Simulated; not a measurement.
# Co4V2Ga2, PBE: a self-consistent calculation at fixed positions

Program: an electronic-structure code (development build), plane waves with its own PAW datasets. The cell is a slab in vacuum. It was generated, and needn't be a real material.

## Input

Lengths are in Å, energies in eV and positions fractional. Keys for the starting density, mixing and convergence are left out.

```yaml
crystal:
  lattice:
    - [4.11743, 0.0, 0.0]
    - [0.071673, -6.055099, 0.0]
    - [0.0, 0.0, 17.184896]
  atoms:
    - { symbol: Co, position: [0.208019, 0.975284, 0.059538] }
    - { symbol: Co, position: [0.717587, 0.501622, 0.174856] }
    - { symbol: Co, position: [0.28841, 0.493158, 0.057246] }
    - { symbol: Co, position: [0.814194, 0.984898, 0.193667] }
    - { symbol: V, position: [0.756466, 0.256719, 0.062729] }
    - { symbol: V, position: [0.225179, 0.723585, 0.181015] }
    - { symbol: Ga, position: [0.715195, 0.747056, 0.069837] }
    - { symbol: Ga, position: [0.287583, 0.269693, 0.172557] }
kpoints:
  mp_grid: { grid: [5, 3, 1], shift: [0.5, 0.5, 0.0] }
magnetization:
  spin_polarized: false
scf:
  occupations: { method: fermi_dirac }
  lower_state_search: "off"
hamiltonian:
  pseudopotentials: { kind: paw }
  xc: pbe
basis:
  ecutwfc: 420
```

## Result

- Free energy: -33889.6699 eV per cell, -4236.2087 eV per atom (its zero depends on the PAW datasets)
- Energy extrapolated to zero smearing: -33889.4671 eV per cell
- Valence electrons: 120
- k-points at the start of the run: 8
- Spin: not polarised

Electrons near each atom are the smooth valence density's integral over a sphere (radii in Å: Co 1.39, V 1.40, Ga 1.40). The spheres may overlap, only waves up to 11 Å⁻¹ are summed, and the values aren't ionic charges.

| Atom | Electrons |
|---|---|
| Co 1 | 16.51 |
| Co 2 | 16.87 |
| Co 3 | 16.69 |
| Co 4 | 16.43 |
| V 5 | 12.05 |
| V 6 | 12.15 |
| Ga 7 | 12.29 |
| Ga 8 | 12.25 |

Long-wave Fourier components of the smooth valence density, as its integral over the cell times exp(-iG·r), in electrons:

| h k l | d, Å | Re | Im |
|---|---|---|---|
| 0 0 1 | 17.185 | 79.6 | -76.1 |
| 0 0 2 | 8.592 | 3.91 | -83.1 |
| 0 1 0 | 6.055 | -4.32 | 3.36 |
| 0 0 3 | 5.728 | -30.1 | -35.1 |
| 0 1 1 | 5.711 | -1.39 | 4.09 |
| 0 1 -1 | 5.711 | -6.67 | -0.80 |
| 0 1 2 | 4.950 | 0.64 | 4.24 |
| 0 1 -2 | 4.950 | -3.58 | -6.20 |
| 0 0 4 | 4.296 | -7.31 | -1.46 |
| 0 1 3 | 4.161 | 3.95 | 3.63 |
| 0 1 -3 | 4.161 | 3.57 | -5.57 |
| 1 0 0 | 4.117 | 0.24 | -0.39 |
| 1 0 1 | 4.004 | 3.88 | -6.69 |
| 1 0 -1 | 4.004 | -6.44 | -4.15 |

This state isn't known to be the ground state.
